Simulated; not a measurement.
# As2P6, r2SCAN with spin-orbit coupling: a self-consistent calculation at fixed positions

Program: an electronic-structure code (development build), plane waves with its own PAW datasets. The cell is a known structure type with other elements put in, at an estimated volume. It was generated, and needn't be a real material.

## Input

Lengths are in Å, energies in eV and positions fractional. Keys for the starting density, mixing and convergence are left out.

```yaml
crystal:
  lattice:
    - [3.555438, 2.052733, 3.339257]
    - [-3.555438, 2.052733, 3.339257]
    - [0.0, -4.105467, 3.339257]
  atoms:
    - { symbol: As, position: [0.269, 0.269, 0.269] }
    - { symbol: As, position: [0.731, 0.731, 0.731] }
    - { symbol: P, position: [0.797, 0.252, 0.797] }
    - { symbol: P, position: [0.797, 0.797, 0.252] }
    - { symbol: P, position: [0.252, 0.797, 0.797] }
    - { symbol: P, position: [0.203, 0.748, 0.203] }
    - { symbol: P, position: [0.748, 0.203, 0.203] }
    - { symbol: P, position: [0.203, 0.203, 0.748] }
kpoints:
  mp_grid: { grid: [4, 4, 4], shift: [0.0, 0.0, 0.0] }
magnetization:
  noncollinear: true
  spin_orbit: true
scf:
  occupations: { method: fermi_dirac, width: 0.114 }
hamiltonian:
  pseudopotentials: { kind: paw_fr }
  xc: r2scan
basis:
  ecutwfc: 500
```

## Result

- Free energy: -14275.3995 eV per cell, -1784.4249 eV per atom (its zero depends on the PAW datasets)
- Energy extrapolated to zero smearing: -14275.3709 eV per cell
- Valence electrons: 60
- k-points at the start of the run: 13
- Spin: spinor wavefunctions, with every site's spin moment under 0.01 μB

Electrons near each atom are the smooth valence density's integral over a sphere (radii in Å: As 1.40, P 1.39). The spheres may overlap, only waves up to 11 Å⁻¹ are summed, and the values aren't ionic charges.

| Atom | Electrons |
|---|---|
| As 1 | 13.99 |
| As 2 | 13.99 |
| P 3 | 4.83 |
| P 4 | 4.83 |
| P 5 | 4.83 |
| P 6 | 4.83 |
| P 7 | 4.83 |
| P 8 | 4.83 |

Long-wave Fourier components of the smooth valence density, as the integral over the cell of the density times exp(-iG·r), in electrons:

| h k l | d, Å | Re | Im |
|---|---|---|---|
| 0 0 1 | 5.246 | 0.96 | 0.00 |
| 0 1 0 | 5.246 | 0.96 | 0.00 |
| 1 0 0 | 5.246 | 0.96 | 0.00 |
| 0 1 1 | 3.886 | -16.7 | 0.00 |
| 1 0 1 | 3.886 | -16.7 | 0.00 |
| 1 1 0 | 3.886 | -16.7 | 0.00 |
| 0 1 -1 | 3.555 | 17.7 | 0.00 |
| 1 0 -1 | 3.555 | 17.7 | 0.00 |
| 1 -1 0 | 3.555 | 17.7 | 0.00 |
| 1 1 1 | 3.339 | 14.5 | 0.00 |
| 1 1 -1 | 2.943 | -4.26 | 0.00 |
| 1 -1 1 | 2.943 | -4.26 | 0.00 |
| 1 -1 -1 | 2.943 | -4.26 | 0.00 |
| 0 0 2 | 2.623 | -24.4 | 0.00 |

This state isn't known to be the ground state.
